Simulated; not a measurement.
# Ba4Co2O12Mo2, PBE +U: a self-consistent calculation at fixed positions

Program: an electronic-structure code (development build), plane waves with its own PAW datasets. The cell is a known structure type with other elements put in, at an estimated volume. It was generated, and needn't be a real material.

## Input

Lengths are in Å, energies in eV and positions fractional. Keys for the starting density, mixing and convergence are left out.

```yaml
crystal:
  lattice:
    - [4.07661721, 4.07661721, 8.15323443]
    - [-4.07661721, 4.07661721, 0.0]
    - [4.07661721, 4.07661721, 0.0]
  atoms:
    - { symbol: Ba, position: [0.25, 0.0, 0.25] }
    - { symbol: Ba, position: [0.75, 0.5, 0.25] }
    - { symbol: Ba, position: [0.25, 0.5, 0.75] }
    - { symbol: Ba, position: [0.75, 0.0, 0.75] }
    - { symbol: Co, position: [0.0, 0.0, 0.0] }
    - { symbol: Co, position: [0.5, 0.5, 0.0] }
    - { symbol: O, position: [0.0, 0.7375, 0.2625] }
    - { symbol: O, position: [0.5, 0.2375, 0.2625] }
    - { symbol: O, position: [0.0, 0.2625, 0.2625] }
    - { symbol: O, position: [0.5, 0.7625, 0.2625] }
    - { symbol: O, position: [0.0, 0.2625, 0.7375] }
    - { symbol: O, position: [0.5, 0.7625, 0.7375] }
    - { symbol: O, position: [0.0, 0.7375, 0.7375] }
    - { symbol: O, position: [0.5, 0.2375, 0.7375] }
    - { symbol: O, position: [0.2625, 0.0, 0.7375] }
    - { symbol: O, position: [0.7625, 0.5, 0.7375] }
    - { symbol: O, position: [0.2375, 0.5, 0.2625] }
    - { symbol: O, position: [0.7375, 0.0, 0.2625] }
    - { symbol: Mo, position: [0.0, 0.5, 0.5] }
    - { symbol: Mo, position: [0.5, 0.0, 0.5] }
kpoints:
  mp_grid: { grid: [3, 3, 4], shift: [0.0, 0.5, 0.5] }
magnetization:
  spin_polarized: true
scf:
  occupations: { method: fermi_dirac }
hamiltonian:
  pseudopotentials: { kind: paw }
  xc: pbe
  hubbard:
    projectors: all-electron-ortho-atomic
    sites: [{ species: Co, l: d, u_eff: 1.52 }]
basis:
  ecutwfc: 420
```

## Result

- Free energy: -50785.3507 eV per cell, -2539.2675 eV per atom (its zero depends on the PAW datasets)
- Energy extrapolated to zero smearing: -50785.3488 eV per cell
- Valence electrons: 174
- k-points at the start of the run: 18 (the crystal's symmetry wasn't imposed)
- Spin: collinear
- Total spin moment of the cell: about 6.0 μB

Electrons near each atom are the smooth valence density's integral over a sphere (radii in Å: Ba 1.40, Co 1.39, O 0.95, Mo 1.40). The spheres may overlap, only waves up to 11 Å⁻¹ are summed, and the values aren't ionic charges. The spin moments are the program's own, from other spheres that don't overlap.

| Atom | Electrons | Spin moment, μB |
|---|---|---|
| Ba 1 | 7.41 | 0.00 |
| Ba 2 | 7.41 | 0.00 |
| Ba 3 | 7.41 | 0.00 |
| Ba 4 | 7.41 | 0.00 |
| Co 5 | 16.31 | 2.56 |
| Co 6 | 16.31 | 2.56 |
| O 7 | 5.70 | 0.05 |
| O 8 | 5.70 | 0.05 |
| O 9 | 5.70 | 0.05 |
| O 10 | 5.70 | 0.05 |
| O 11 | 5.70 | 0.05 |
| O 12 | 5.70 | 0.05 |
| O 13 | 5.70 | 0.05 |
| O 14 | 5.70 | 0.05 |
| O 15 | 5.70 | 0.05 |
| O 16 | 5.70 | 0.05 |
| O 17 | 5.70 | 0.05 |
| O 18 | 5.70 | 0.05 |
| Mo 19 | 13.60 | 0.01 |
| Mo 20 | 13.60 | 0.01 |

Long-wave Fourier components of the smooth valence density, as its integral over the cell times exp(-iG·r), in electrons:

| h k l | d, Å | Re | Im |
|---|---|---|---|
| 2 0 1 | 4.707 | 3.29 | 0.00 |
| 0 0 1 | 4.707 | 3.31 | 0.00 |
| 1 1 0 | 4.707 | 3.31 | 0.00 |
| 1 -1 0 | 4.707 | 3.29 | 0.00 |
| 2 0 0 | 4.077 | 46.9 | 0.00 |
| 1 1 1 | 4.077 | 46.9 | 0.00 |
| 1 -1 1 | 4.077 | 46.9 | 0.00 |
| 2 1 1 | 3.646 | -0.03 | 0.00 |
| 0 1 1 | 3.646 | 0.03 | 0.00 |
| 1 0 -1 | 3.329 | 0.03 | 0.00 |
| 2 1 0 | 3.329 | -0.03 | 0.00 |
| 3 1 1 | 2.883 | 34.3 | 0.00 |
| 3 -1 1 | 2.883 | 34.2 | 0.00 |
| 1 1 -1 | 2.883 | 34.3 | 0.00 |

This state isn't known to be the ground state.
